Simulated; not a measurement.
# S4Co2Pd3, PBE +U: a self-consistent calculation at fixed positions

Program: an electronic-structure code (development build), plane waves with its own PAW datasets. The cell is a known structure type with other elements put in, at an estimated volume. It was generated, and needn't be a real material.

## Input

Lengths are in Å, energies in eV and positions fractional. Keys for the starting density, mixing and convergence are left out.

```yaml
crystal:
  lattice:
    - [2.75757624, 0.0, 4.66652717]
    - [2.75867591, -6.16360647, 0.0]
    - [2.75977458, 0.0, -4.66652717]
  symmetry: { detect: false, time_reversal: true }
  atoms:
    - { symbol: S, position: [0.557, 0.214, 0.22] }
    - { symbol: S, position: [0.229, 0.214, 0.566] }
    - { symbol: S, position: [0.443, 0.786, 0.78] }
    - { symbol: S, position: [0.771, 0.786, 0.434] }
    - { symbol: Co, position: [0.163, 0.674, 0.163], spin: 3.0 }
    - { symbol: Co, position: [0.837, 0.326, 0.837], spin: 3.0 }
    - { symbol: Pd, position: [0.5, 0.0, 0.5], spin: 1.0 }
    - { symbol: Pd, position: [0.0, 0.0, 0.5], spin: 1.0 }
    - { symbol: Pd, position: [0.5, 0.0, 0.0], spin: 1.0 }
kpoints:
  mp_grid: { grid: [4, 3, 4], shift: [0.0, 0.5, 0.0] }
magnetization:
  spin_polarized: true
scf:
  occupations: { method: fermi_dirac }
  lower_state_search: standard
hamiltonian:
  pseudopotentials: { kind: paw }
  xc: pbe
  hubbard:
    projectors: all-electron-ortho-atomic
    sites:
      - { species: Co, l: d, u_eff: 2.73 }
      - { species: Pd, l: d, u_eff: 2.2 }
basis:
  ecutwfc: 420
```

## Result

- Free energy: -34762.2978 eV per cell, -3862.4775 eV per atom (its zero depends on the PAW datasets)
- Energy extrapolated to zero smearing: -34762.2641 eV per cell
- Valence electrons: 112
- k-points at the start of the run: 26
- Spin: collinear
- Total spin moment of the cell: about 0.0 μB

Electrons near each atom are the smooth valence density's integral over a sphere (radii in Å: S 1.32, Co 1.39, Pd 1.40). The spheres may overlap, only waves up to 11 Å⁻¹ are summed, and the values aren't ionic charges. The spin moments are the program's own, from other spheres that don't overlap.

| Atom | Electrons | Spin moment, μB |
|---|---|---|
| S 1 | 6.39 | 0.00 |
| S 2 | 6.39 | 0.00 |
| S 3 | 6.39 | 0.00 |
| S 4 | 6.39 | 0.00 |
| Co 5 | 15.71 | 2.01 |
| Co 6 | 15.71 | -2.01 |
| Pd 7 | 18.84 | 0.00 |
| Pd 8 | 18.73 | 0.00 |
| Pd 9 | 18.92 | 0.00 |

Long-wave Fourier components of the smooth valence density, as its integral over the cell times exp(-iG·r), in electrons:

| h k l | d, Å | Re | Im |
|---|---|---|---|
| 0 1 0 | 6.164 | 38.1 | 0.00 |
| 1 0 -1 | 4.667 | 5.65 | 0.00 |
| 0 1 1 | 4.432 | -5.45 | 0.00 |
| 0 0 1 | 4.432 | -5.45 | 0.00 |
| 1 1 0 | 4.431 | -6.07 | 0.00 |
| 1 0 0 | 4.431 | -6.07 | 0.00 |
| 1 1 -1 | 3.720 | -27.5 | 0.00 |
| 1 -1 -1 | 3.720 | -27.5 | 0.00 |
| 0 2 1 | 3.108 | -35.1 | 0.00 |
| 0 1 -1 | 3.108 | -35.1 | 0.00 |
| 1 2 0 | 3.107 | -34.9 | 0.00 |
| 1 -1 0 | 3.107 | -34.9 | 0.00 |
| 0 2 0 | 3.082 | 11.2 | 0.00 |
| 1 1 1 | 2.759 | 22.2 | 0.00 |

This state isn't known to be the ground state.
